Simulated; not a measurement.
# O6Cr2, PBE +U with spin-orbit coupling: a self-consistent calculation at fixed positions

Program: an electronic-structure code (development build), plane waves with its own PAW datasets. The cell matches entry 1535017 of the Crystallography Open Database, at 1.000 times its volume per atom.

## Input

Lengths are in Å, energies in eV and positions fractional. Keys for the starting density, mixing and convergence are left out.

```yaml
crystal:
  lattice:
    - [2.3945, 4.2785, 0.0]
    - [2.3945, -4.2785, 0.0]
    - [0.0, 0.0, -5.743]
  atoms:
    - { symbol: O, position: [0.142, 0.458, 0.75] }
    - { symbol: O, position: [0.458, 0.142, 0.25] }
    - { symbol: Cr, position: [0.9, 0.1, 0.75], spin: 3, spin_axis: [0.0, 0.0, -1.0] }
    - { symbol: Cr, position: [0.1, 0.9, 0.25], spin: 3, spin_axis: [0.0, 0.0, -1.0] }
    - { symbol: O, position: [0.883, 0.883, 0.0] }
    - { symbol: O, position: [0.883, 0.883, 0.5] }
    - { symbol: O, position: [0.658, 0.208, 0.75] }
    - { symbol: O, position: [0.208, 0.658, 0.25] }
kpoints:
  mp_grid: { grid: [4, 4, 3], shift: [0.0, 0.0, 0.0] }
magnetization:
  noncollinear: true
  spin_orbit: true
scf:
  occupations: { method: fermi_dirac, width: 0.014 }
hamiltonian:
  pseudopotentials: { kind: paw_fr }
  xc: pbe
  hubbard:
    projectors: all-electron-ortho-atomic
    sites: [{ species: Cr, l: d, u_eff: 1.23 }]
basis:
  ecutwfc: 420
```

## Result

- Free energy: -10152.5430 eV per cell, -1269.0679 eV per atom (its zero depends on the PAW datasets)
- Energy extrapolated to zero smearing: -10152.5430 eV per cell
- Valence electrons: 64
- k-points at the start of the run: 20
- Spin: spinor wavefunctions, with every site's spin moment under 0.01 μB

Electrons near each atom are the smooth valence density's integral over a sphere (radii in Å: O 0.95, Cr 1.40). The spheres may overlap, only waves up to 11 Å⁻¹ are summed, and the values aren't ionic charges.

| Atom | Electrons |
|---|---|
| O 1 | 5.76 |
| O 2 | 5.76 |
| Cr 3 | 17.05 |
| Cr 4 | 17.05 |
| O 5 | 5.73 |
| O 6 | 5.73 |
| O 7 | 5.75 |
| O 8 | 5.75 |

Eigenvalues of the Hubbard occupation matrices (spin and orbital together):

- Cr 3 3d: 0.41 0.41 0.42 0.42 0.43 0.43 0.45 0.45 0.48 0.48
- Cr 4 3d: 0.41 0.41 0.42 0.42 0.43 0.43 0.45 0.45 0.48 0.48

Long-wave Fourier components of the smooth valence density, as its integral over the cell times exp(-iG·r), in electrons:

| h k l | d, Å | Re | Im |
|---|---|---|---|
| 1 -1 0 | 4.279 | 3.15 | 0.00 |
| 0 1 0 | 4.179 | 21.9 | 0.95 |
| 1 0 0 | 4.179 | 21.9 | 0.95 |
| 1 -1 1 | 3.431 | -24.5 | 0.00 |
| 1 -1 -1 | 3.431 | 24.5 | 0.00 |
| 0 1 1 | 3.379 | 17.6 | -3.72 |
| 0 1 -1 | 3.379 | -17.6 | 3.72 |
| 1 0 1 | 3.379 | -17.6 | 3.72 |
| 1 0 -1 | 3.379 | 17.6 | -3.72 |
| 0 0 2 | 2.872 | -26.3 | 0.00 |
| 1 -2 0 | 2.451 | 5.93 | -13.4 |
| 2 -1 0 | 2.451 | 5.93 | 13.4 |
| 1 1 0 | 2.394 | 15.3 | 17.1 |
| 1 -1 2 | 2.384 | 12.7 | 0.00 |

This state isn't known to be the ground state.
